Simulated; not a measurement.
# Sn6Pt4, r2SCAN: a self-consistent calculation at fixed positions

Program: an electronic-structure code (development build), plane waves with its own PAW datasets. The cell matches entry 1522860 of the Crystallography Open Database, at 1.028 times its volume per atom.

## Input

Lengths are in Å, energies in eV and positions fractional. Keys for the starting density, mixing and convergence are left out.

```yaml
crystal:
  lattice:
    - [2.186664, 3.78741, 0.0]
    - [-2.186664, 3.78741, 0.0]
    - [0.0, 0.0, 13.077606]
  atoms:
    - { symbol: Sn, position: [0.0, 0.0, 0.25] }
    - { symbol: Sn, position: [0.0, 0.0, 0.75] }
    - { symbol: Pt, position: [0.3333, 0.3334, 0.143] }
    - { symbol: Pt, position: [0.6666, 0.6667, 0.643] }
    - { symbol: Pt, position: [0.3333, 0.3334, 0.357] }
    - { symbol: Pt, position: [0.6667, 0.6667, 0.857] }
    - { symbol: Sn, position: [0.3333, 0.3334, 0.93] }
    - { symbol: Sn, position: [0.6666, 0.6667, 0.43] }
    - { symbol: Sn, position: [0.3333, 0.3334, 0.57] }
    - { symbol: Sn, position: [0.6667, 0.6667, 0.07] }
kpoints:
  mp_grid: { grid: [5, 5, 2], shift: [0.0, 0.0, 0.0] }
magnetization:
  spin_polarized: false
scf:
  occupations: { method: fermi_dirac, width: 0.0614 }
  lower_state_search: "off"
hamiltonian:
  pseudopotentials: { kind: paw }
  xc: r2scan
basis:
  ecutwfc: 500
```

## Result

- Free energy: -86384.0618 eV per cell, -8638.4062 eV per atom (its zero depends on the PAW datasets)
- Energy extrapolated to zero smearing: -86384.0253 eV per cell
- Valence electrons: 156
- k-points at the start of the run: 18
- Spin: not polarised

Electrons near each atom are the smooth valence density's integral over a sphere (radii in Å: Sn 1.40, Pt 1.40). The spheres may overlap, only waves up to 11 Å⁻¹ are summed, and the values aren't ionic charges.

| Atom | Electrons |
|---|---|
| Sn 1 | 12.18 |
| Sn 2 | 12.18 |
| Pt 3 | 17.13 |
| Pt 4 | 17.13 |
| Pt 5 | 17.13 |
| Pt 6 | 17.13 |
| Sn 7 | 12.32 |
| Sn 8 | 12.32 |
| Sn 9 | 12.32 |
| Sn 10 | 12.32 |

Long-wave Fourier components of the smooth valence density, as its integral over the cell times exp(-iG·r), in electrons:

| h k l | d, Å | Re | Im |
|---|---|---|---|
| 0 0 2 | 6.539 | -7.74 | 0.00 |
| 0 1 0 | 3.787 | -26.1 | 0.01 |
| 1 0 0 | 3.787 | -26.1 | -0.01 |
| 1 1 0 | 3.787 | -26.1 | 0.01 |
| 0 1 1 | 3.638 | -20.5 | 0.01 |
| 0 1 -1 | 3.638 | 20.5 | -0.01 |
| 1 0 1 | 3.638 | -20.5 | 0.00 |
| 1 0 -1 | 3.638 | 20.5 | 0.01 |
| 1 1 1 | 3.638 | 20.5 | 0.00 |
| 1 1 -1 | 3.638 | -20.5 | 0.01 |
| 0 1 2 | 3.277 | -23.4 | 0.00 |
| 0 1 -2 | 3.277 | -23.4 | 0.00 |
| 1 0 2 | 3.277 | -23.4 | 0.00 |
| 1 0 -2 | 3.277 | -23.4 | 0.00 |

This state isn't known to be the ground state.
